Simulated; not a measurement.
# FeSiCu2S4, r2SCAN: a self-consistent calculation at fixed positions

Program: an electronic-structure code (development build), plane waves with its own PAW datasets. The cell is a known structure type with other elements put in, at an estimated volume. It was generated, and needn't be a real material.

## Input

Lengths are in Å, energies in eV and positions fractional. Keys for the starting density, mixing and convergence are left out.

```yaml
crystal:
  lattice:
    - [0.0, 5.282211, 0.0]
    - [5.282211, 0.0, 0.0]
    - [2.641105, 2.641105, -5.187885]
  atoms:
    - { symbol: Fe, position: [0.0, 0.0, 0.0] }
    - { symbol: Si, position: [0.5, 0.5, 0.0] }
    - { symbol: Cu, position: [0.25, 0.75, 0.5] }
    - { symbol: Cu, position: [0.75, 0.25, 0.5] }
    - { symbol: S, position: [0.377, 0.377, 0.736] }
    - { symbol: S, position: [0.623, 0.113, 0.264] }
    - { symbol: S, position: [0.887, 0.887, 0.736] }
    - { symbol: S, position: [0.113, 0.623, 0.264] }
kpoints:
  mp_grid: { grid: [4, 4, 4], shift: [0.0, 0.0, 0.5] }
magnetization:
  spin_polarized: false
scf:
  occupations: { method: fermi_dirac }
  lower_state_search: "off"
hamiltonian:
  pseudopotentials: { kind: paw }
  xc: r2scan
basis:
  ecutwfc: 500
```

## Result

- Free energy: -22012.6016 eV per cell, -2751.5752 eV per atom (its zero depends on the PAW datasets)
- Energy extrapolated to zero smearing: -22012.4899 eV per cell
- Valence electrons: 82
- k-points at the start of the run: 11
- Spin: not polarised

Electrons near each atom are the smooth valence density's integral over a sphere (radii in Å: Fe 1.40, Si 1.40, Cu 1.40, S 1.32). The spheres may overlap, only waves up to 11 Å⁻¹ are summed, and the values aren't ionic charges.

| Atom | Electrons |
|---|---|
| Fe 1 | 15.82 |
| Si 2 | 3.30 |
| Cu 3 | 19.01 |
| Cu 4 | 19.01 |
| S 5 | 5.51 |
| S 6 | 5.51 |
| S 7 | 5.51 |
| S 8 | 5.51 |

Long-wave Fourier components of the smooth valence density, as the integral over the cell of the density times exp(-iG·r), in electrons:

| h k l | d, Å | Re | Im |
|---|---|---|---|
| 0 0 1 | 5.188 | -19.4 | 0.00 |
| 0 1 0 | 4.707 | 11.9 | 0.00 |
| 0 1 1 | 4.707 | 11.9 | 0.00 |
| 1 0 0 | 4.707 | 11.9 | 0.00 |
| 1 0 1 | 4.707 | 11.9 | 0.00 |
| 1 -1 0 | 3.735 | -17.5 | 0.00 |
| 1 1 1 | 3.735 | -17.5 | 0.00 |
| 1 1 0 | 3.031 | 41.7 | 10.6 |
| 1 1 2 | 3.031 | 41.7 | -10.6 |
| 1 -1 1 | 3.031 | 41.7 | 10.6 |
| 1 -1 -1 | 3.031 | 41.7 | -10.6 |
| 0 1 2 | 2.893 | 10.2 | 0.00 |
| 0 1 -1 | 2.893 | 10.2 | 0.00 |
| 1 0 2 | 2.893 | 10.2 | 0.00 |

This state isn't known to be the ground state. Spin polarisation was switched off, and a magnetic state may lie much lower.
